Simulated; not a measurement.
# IrZn3N, a composed functional +U: a self-consistent calculation at fixed positions

Program: an electronic-structure code (development build), plane waves with its own PAW datasets. The cell is a known structure type with other elements put in, then strained and with its atoms displaced. It was generated, and needn't be a real material.

## Input

Lengths are in Å, energies in eV and positions fractional. Keys for the starting density, mixing and convergence are left out.

```yaml
crystal:
  lattice:
    - [4.028275, 0.004418, 0.022237]
    - [0.004418, 4.024649, 0.020737]
    - [0.022237, 0.020737, 3.981483]
  atoms:
    - { symbol: Ir, position: [0.982648, 0.066653, 0.985508] }
    - { symbol: Zn, position: [0.964539, 0.43308, 0.457037] }
    - { symbol: Zn, position: [0.52563, 0.014309, 0.481584] }
    - { symbol: Zn, position: [0.520751, 0.486704, 0.005952] }
    - { symbol: "N", position: [0.483623, 0.513118, 0.473227] }
kpoints:
  mp_grid: { grid: [5, 5, 5], shift: [0.0, 0.0, 0.0] }
magnetization:
  spin_polarized: false
scf:
  occupations: { method: gaussian, width: 0.134 }
  lower_state_search: "off"
hamiltonian:
  pseudopotentials: { kind: paw }
  xc: { exchange: rpw86, correlation: lda }
  hubbard: { projectors: atomic, sites: [{ species: Ir, l: d, u_eff: 3.82 }] }
basis:
  ecutwfc: 420
```

## Result

- Free energy: -22637.2128 eV per cell, -4527.4426 eV per atom (its zero depends on the PAW datasets)
- Energy extrapolated to zero smearing: -22637.2128 eV per cell
- Valence electrons: 58
- k-points at the start of the run: 63
- Spin: not polarised

Electrons near each atom are the smooth valence density's integral over a sphere (radii in Å: Ir 1.40, Zn 1.40, N 1.02). The spheres may overlap, only waves up to 11 Å⁻¹ are summed, and the values aren't ionic charges.

| Atom | Electrons |
|---|---|
| Ir 1 | 16.22 |
| Zn 2 | 11.83 |
| Zn 3 | 11.61 |
| Zn 4 | 11.77 |
| N 5 | 5.04 |

Eigenvalues of the Hubbard occupation matrices (for one spin):

- Ir 1 5d: 0.90 0.91 0.93 0.93 0.94

Long-wave Fourier components of the smooth valence density, as its integral over the cell times exp(-iG·r), in electrons:

| h k l | d, Å | Re | Im |
|---|---|---|---|
| 1 0 0 | 4.028 | -1.11 | 5.94 |
| 0 1 0 | 4.024 | -1.32 | -10.5 |
| 0 0 1 | 3.981 | -0.64 | -3.57 |
| 1 1 0 | 2.850 | 6.18 | -6.16 |
| 1 0 1 | 2.847 | 5.52 | -0.06 |
| 0 1 1 | 2.845 | 2.32 | 1.78 |
| 1 -1 0 | 2.844 | 3.29 | 6.01 |
| 1 0 -1 | 2.816 | 4.37 | -1.07 |
| 0 1 -1 | 2.816 | 3.45 | -3.58 |
| 1 1 1 | 2.334 | 23.3 | 2.00 |
| 1 -1 1 | 2.315 | 24.7 | 2.36 |
| 1 -1 -1 | 2.314 | 24.4 | -2.76 |
| 1 1 -1 | 2.301 | 24.5 | -2.45 |
| 2 0 0 | 2.014 | 26.0 | 0.79 |

This state isn't known to be the ground state.
